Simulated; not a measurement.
# Nd6Co2O6, PBE +U: a self-consistent calculation at fixed positions

Program: an electronic-structure code (development build), plane waves with its own PAW datasets. The cell is a known structure type with other elements put in, at an estimated volume. It was generated, and needn't be a real material.

## Input

Lengths are in Å, energies in eV and positions fractional. Keys for the starting density, mixing and convergence are left out.

```yaml
crystal:
  lattice:
    - [6.116146, 0.0, 0.0]
    - [0.522088, 6.260578, 0.0]
    - [0.085228, 2.914771, 6.113053]
  atoms:
    - { symbol: Nd, position: [0.4366, 0.2585, 0.7445], spin: 3.0 }
    - { symbol: Nd, position: [0.5634, 0.7415, 0.2555], spin: 3.0 }
    - { symbol: Co, position: [0.359, 0.1907, 0.3115], spin: -3.0 }
    - { symbol: Co, position: [0.641, 0.8093, 0.6885], spin: -3.0 }
    - { symbol: Nd, position: [0.8556, 0.2345, 0.0237], spin: 3.0 }
    - { symbol: Nd, position: [0.1444, 0.7655, 0.9763], spin: 3.0 }
    - { symbol: O, position: [0.3075, 0.923, 0.6242] }
    - { symbol: O, position: [0.6925, 0.077, 0.3758] }
    - { symbol: O, position: [0.2556, 0.47, 0.3429] }
    - { symbol: O, position: [0.7444, 0.53, 0.6571] }
    - { symbol: O, position: [0.246, 0.1008, 0.0995] }
    - { symbol: O, position: [0.754, 0.8992, 0.9005] }
    - { symbol: Nd, position: [0.0629, 0.7683, 0.4444], spin: 3.0 }
    - { symbol: Nd, position: [0.9371, 0.2317, 0.5556], spin: 3.0 }
kpoints:
  mp_grid: { grid: [3, 3, 3], shift: [0.0, 0.0, 0.5] }
magnetization:
  spin_polarized: true
scf:
  occupations: { method: fermi_dirac, width: 0.0633 }
hamiltonian:
  pseudopotentials: { kind: paw }
  xc: pbe
  hubbard:
    sites:
      - { species: Co, l: d, u_eff: 3.28 }
      - { species: Nd, l: f, u_eff: 6.8 }
    projectors: all-electron-ortho-atomic
basis:
  ecutwfc: 420
```

## Result

- Free energy: -57641.3588 eV per cell, -4117.2399 eV per atom (its zero depends on the PAW datasets)
- Energy extrapolated to zero smearing: -57641.3031 eV per cell
- Valence electrons: 154
- k-points at the start of the run: 14
- Spin: collinear
- Total spin moment of the cell: about 17.6 μB

Electrons near each atom are the smooth valence density's integral over a sphere (radii in Å: Nd 1.40, Co 1.39, O 0.95). The spheres may overlap, only waves up to 11 Å⁻¹ are summed, and the values aren't ionic charges. The spin moments are the program's own, from other spheres that don't overlap.

| Atom | Electrons | Spin moment, μB |
|---|---|---|
| Nd 1 | 11.59 | 3.09 |
| Nd 2 | 11.59 | 3.09 |
| Co 3 | 16.96 | -1.81 |
| Co 4 | 16.96 | -1.81 |
| Nd 5 | 11.62 | 3.04 |
| Nd 6 | 11.62 | 3.04 |
| O 7 | 5.65 | -0.04 |
| O 8 | 5.65 | -0.04 |
| O 9 | 5.68 | -0.04 |
| O 10 | 5.68 | -0.04 |
| O 11 | 5.64 | -0.04 |
| O 12 | 5.64 | -0.04 |
| Nd 13 | 11.67 | 3.07 |
| Nd 14 | 11.67 | 3.07 |

Long-wave Fourier components of the smooth valence density, as its integral over the cell times exp(-iG·r), in electrons:

| h k l | d, Å | Re | Im |
|---|---|---|---|
| 0 0 1 | 6.113 | -16.5 | 0.00 |
| 1 0 0 | 6.093 | -9.78 | 0.00 |
| 0 1 0 | 5.651 | 22.5 | 0.00 |
| 0 1 1 | 5.492 | -8.19 | 0.00 |
| 1 0 -1 | 4.372 | 27.5 | 0.00 |
| 1 1 0 | 4.333 | -15.4 | 0.00 |
| 1 0 1 | 4.261 | -15.9 | 0.00 |
| 1 1 1 | 4.208 | 18.5 | 0.00 |
| 1 -1 0 | 3.976 | 4.89 | 0.00 |
| 1 -1 -1 | 3.962 | -1.24 | 0.00 |
| 0 1 -1 | 3.471 | 14.5 | 0.00 |
| 0 1 2 | 3.361 | 5.96 | 0.00 |
| 0 2 1 | 3.128 | -23.8 | 0.00 |
| 1 1 -1 | 3.108 | 3.21 | 0.00 |

This state isn't known to be the ground state. An open f shell has many self-consistent states, and a run often ends in a higher one.
